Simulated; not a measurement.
# Mn4Tb2, PBE: a self-consistent calculation at fixed positions

Program: an electronic-structure code (development build), plane waves with its own PAW datasets. The cell is a known structure type with other elements put in, then strained and with its atoms displaced. It was generated, and needn't be a real material.

## Input

Lengths are in Å, energies in eV and positions fractional. Keys for the starting density, mixing and convergence are left out.

```yaml
crystal:
  lattice:
    - [-0.052434, 3.753952, 3.710415]
    - [3.726347, 0.015001, 3.64298]
    - [3.83817, 3.798339, -0.096822]
  atoms:
    - { symbol: Mn, position: [0.620124, 0.636482, 0.621416], spin: 4.5 }
    - { symbol: Mn, position: [0.111006, 0.627796, 0.630894], spin: 4.5 }
    - { symbol: Mn, position: [0.66146, 0.626139, 0.117019], spin: 4.5 }
    - { symbol: Mn, position: [0.622944, 0.116828, 0.626911], spin: 4.5 }
    - { symbol: Tb, position: [0.983844, 0.014465, 0.02098], spin: 6.0 }
    - { symbol: Tb, position: [0.24656, 0.25359, 0.270161], spin: 6.0 }
kpoints:
  mp_grid: { grid: [4, 4, 4], shift: [0.0, 0.0, 0.0] }
magnetization:
  spin_polarized: true
scf:
  occupations: { method: fermi_dirac }
hamiltonian:
  pseudopotentials: { kind: paw }
  xc: pbe
basis:
  ecutwfc: 420
```

## Result

- Free energy: -35482.3074 eV per cell, -5913.7179 eV per atom (its zero depends on the PAW datasets)
- Energy extrapolated to zero smearing: -35482.0450 eV per cell
- Valence electrons: 98
- k-points at the start of the run: 36
- Spin: collinear
- Total spin moment of the cell: about 11.9 μB

Electrons near each atom are the smooth valence density's integral over a sphere (radii in Å: Mn 1.40, Tb 1.40). The spheres may overlap, only waves up to 11 Å⁻¹ are summed, and the values aren't ionic charges. The spin moments are the program's own, from other spheres that don't overlap.

| Atom | Electrons | Spin moment, μB |
|---|---|---|
| Mn 1 | 14.47 | 2.57 |
| Mn 2 | 14.46 | -2.67 |
| Mn 3 | 14.45 | 2.57 |
| Mn 4 | 14.47 | -2.61 |
| Tb 5 | 16.89 | 5.95 |
| Tb 6 | 16.88 | 5.95 |

Long-wave Fourier components of the smooth valence density, as its integral over the cell times exp(-iG·r), in electrons:

| h k l | d, Å | Re | Im |
|---|---|---|---|
| 0 0 1 | 4.447 | -4.35 | 1.89 |
| 1 0 0 | 4.378 | -0.21 | 6.75 |
| 1 1 1 | 4.296 | -1.87 | -4.06 |
| 0 1 0 | 4.275 | -2.14 | 3.05 |
| 0 1 1 | 3.805 | -2.40 | -0.96 |
| 1 0 1 | 3.768 | 2.22 | 0.82 |
| 1 1 0 | 3.722 | -4.82 | 0.44 |
| 1 0 -1 | 2.721 | 21.2 | 5.80 |
| 1 1 2 | 2.699 | 20.5 | -3.64 |
| 0 1 -1 | 2.658 | 20.6 | 0.72 |
| 1 -1 0 | 2.657 | 20.4 | 0.67 |
| 2 1 1 | 2.639 | 19.8 | -5.77 |
| 1 2 1 | 2.605 | 19.9 | -5.45 |
| 0 1 2 | 2.328 | 23.4 | 17.4 |

This state isn't known to be the ground state. An open f shell has many self-consistent states, and a run often ends in a higher one.
